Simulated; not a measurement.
# LuF6Pd, a composed functional: a self-consistent calculation at fixed positions

Program: an electronic-structure code (development build), plane waves with its own PAW datasets. The cell is a known structure type with other elements put in, then strained and with its atoms displaced. It was generated, and needn't be a real material.

## Input

Lengths are in Å, energies in eV and positions fractional. Keys for the starting density, mixing and convergence are left out.

```yaml
crystal:
  lattice:
    - [2.644511, 4.583001, -0.005279]
    - [-2.666382, 4.595629, -0.007172]
    - [-2.657317, 1.529346, 4.962131]
  atoms:
    - { symbol: Lu, position: [0.492923, 0.014637, 0.467971] }
    - { symbol: F, position: [0.258234, 0.825867, 0.826858] }
    - { symbol: F, position: [0.915504, 0.42707, 0.793583] }
    - { symbol: F, position: [0.603116, 0.116979, 0.778196] }
    - { symbol: F, position: [0.776746, 0.14492, 0.195075] }
    - { symbol: F, position: [0.081358, 0.580176, 0.204776] }
    - { symbol: F, position: [0.356983, 0.918926, 0.195104] }
    - { symbol: Pd, position: [0.005242, 0.006745, 0.986039] }
kpoints:
  mp_grid: { grid: [4, 5, 4], shift: [0.5, 0.0, 0.5] }
magnetization:
  spin_polarized: false
scf:
  occupations: { method: gaussian, width: 0.2758 }
  lower_state_search: "off"
hamiltonian:
  pseudopotentials: { kind: paw }
  xc: { exchange: { rpw86: 0.89, slater: 0.11 }, correlation: pbe }
basis:
  ecutwfc: 420
```

## Result

- Free energy: -26624.7592 eV per cell, -3328.0949 eV per atom (its zero depends on the PAW datasets)
- Energy extrapolated to zero smearing: -26624.6899 eV per cell
- Valence electrons: 85
- k-points at the start of the run: 40
- Spin: not polarised

Electrons near each atom are the smooth valence density's integral over a sphere (radii in Å: Lu 1.40, F 0.96, Pd 1.40). The spheres may overlap, only waves up to 11 Å⁻¹ are summed, and the values aren't ionic charges.

| Atom | Electrons |
|---|---|
| Lu 1 | 22.67 |
| F 2 | 6.80 |
| F 3 | 6.80 |
| F 4 | 6.68 |
| F 5 | 6.76 |
| F 6 | 6.76 |
| F 7 | 6.76 |
| Pd 8 | 18.90 |

Long-wave Fourier components of the smooth valence density, as its integral over the cell times exp(-iG·r), in electrons:

| h k l | d, Å | Re | Im |
|---|---|---|---|
| 0 0 1 | 4.965 | 6.42 | -2.90 |
| 0 1 1 | 4.398 | -0.57 | -2.02 |
| 1 1 0 | 4.389 | -4.08 | -0.18 |
| 1 0 0 | 4.383 | -3.40 | -2.44 |
| 0 1 0 | 3.921 | 38.3 | -2.64 |
| 1 0 -1 | 3.907 | 36.2 | -3.85 |
| 1 1 1 | 3.902 | 38.0 | 1.03 |
| 1 1 -1 | 2.896 | 25.7 | -6.53 |
| 0 1 2 | 2.893 | 22.5 | 6.74 |
| 1 0 1 | 2.890 | 25.6 | 0.97 |
| 1 2 1 | 2.656 | 8.21 | 1.09 |
| 1 -1 -1 | 2.655 | 13.3 | -0.93 |
| 2 1 0 | 2.646 | 15.7 | -1.35 |
| 0 1 -1 | 2.504 | -5.66 | 5.59 |

This state isn't known to be the ground state.
